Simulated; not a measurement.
# Sn4Zn4Ba2, a composed functional: a self-consistent calculation at fixed positions

Program: an electronic-structure code (development build), plane waves with its own PAW datasets. The cell matches entry 7222661 of the Crystallography Open Database, at 0.975 times its volume per atom.

## Input

Lengths are in Å, energies in eV and positions fractional. Keys for the starting density, mixing and convergence are left out.

```yaml
crystal:
  lattice:
    - [4.649908, 0.0, 0.0]
    - [0.0, 4.649908, 0.0]
    - [0.0, 0.0, 11.233147]
  atoms:
    - { symbol: Sn, position: [0.0, 0.5, 0.866] }
    - { symbol: Sn, position: [0.5, 0.0, 0.134] }
    - { symbol: Zn, position: [0.0, 0.5, 0.614] }
    - { symbol: Zn, position: [0.5, 0.0, 0.386] }
    - { symbol: Ba, position: [0.0, 0.5, 0.248] }
    - { symbol: Ba, position: [0.5, 0.0, 0.752] }
    - { symbol: Sn, position: [0.0, 0.0, 0.5] }
    - { symbol: Sn, position: [0.5, 0.5, 0.5] }
    - { symbol: Zn, position: [0.0, 0.0, 0.0] }
    - { symbol: Zn, position: [0.5, 0.5, 0.0] }
kpoints:
  mp_grid: { grid: [4, 4, 2], shift: [0.5, 0.5, 0.5] }
magnetization:
  spin_polarized: false
scf:
  occupations: { method: gaussian, width: 0.0232 }
  lower_state_search: "off"
hamiltonian:
  pseudopotentials: { kind: paw }
  xc:
    exchange: { pbe: { weight: 1.0, kappa: 0.923, mu: 0.2624 } }
    correlation: { pbe: { weight: 1.0, beta: 0.0772 } }
basis:
  ecutwfc: 420
```

## Result

- Free energy: -49566.4174 eV per cell, -4956.6417 eV per atom (its zero depends on the PAW datasets)
- Energy extrapolated to zero smearing: -49566.4166 eV per cell
- Valence electrons: 124
- k-points at the start of the run: 3
- Spin: not polarised

Electrons near each atom are the smooth valence density's integral over a sphere (radii in Å: Sn 1.40, Zn 1.40, Ba 1.40). The spheres may overlap, only waves up to 11 Å⁻¹ are summed, and the values aren't ionic charges.

| Atom | Electrons |
|---|---|
| Sn 1 | 12.35 |
| Sn 2 | 12.35 |
| Zn 3 | 11.43 |
| Zn 4 | 11.43 |
| Ba 5 | 7.42 |
| Ba 6 | 7.42 |
| Sn 7 | 12.42 |
| Sn 8 | 12.42 |
| Zn 9 | 11.19 |
| Zn 10 | 11.19 |

Long-wave Fourier components of the smooth valence density, as its integral over the cell times exp(-iG·r), in electrons:

| h k l | d, Å | Re | Im |
|---|---|---|---|
| 0 0 1 | 11.233 | -2.92 | 0.00 |
| 0 0 2 | 5.617 | 30.8 | 0.00 |
| 0 1 1 | 4.296 | 0.00 | -17.5 |
| 0 1 -1 | 4.296 | 0.00 | 17.5 |
| 1 0 1 | 4.296 | 0.00 | 17.5 |
| 1 0 -1 | 4.296 | 0.00 | -17.5 |
| 0 0 3 | 3.744 | -6.35 | 0.00 |
| 0 1 2 | 3.582 | 0.00 | -0.15 |
| 0 1 -2 | 3.582 | 0.00 | 0.15 |
| 1 0 2 | 3.582 | 0.00 | 0.15 |
| 1 0 -2 | 3.582 | 0.00 | -0.15 |
| 1 1 0 | 3.288 | -7.78 | 0.00 |
| 1 -1 0 | 3.288 | -7.78 | 0.00 |
| 1 1 1 | 3.156 | 1.90 | 0.00 |

This state isn't known to be the ground state.
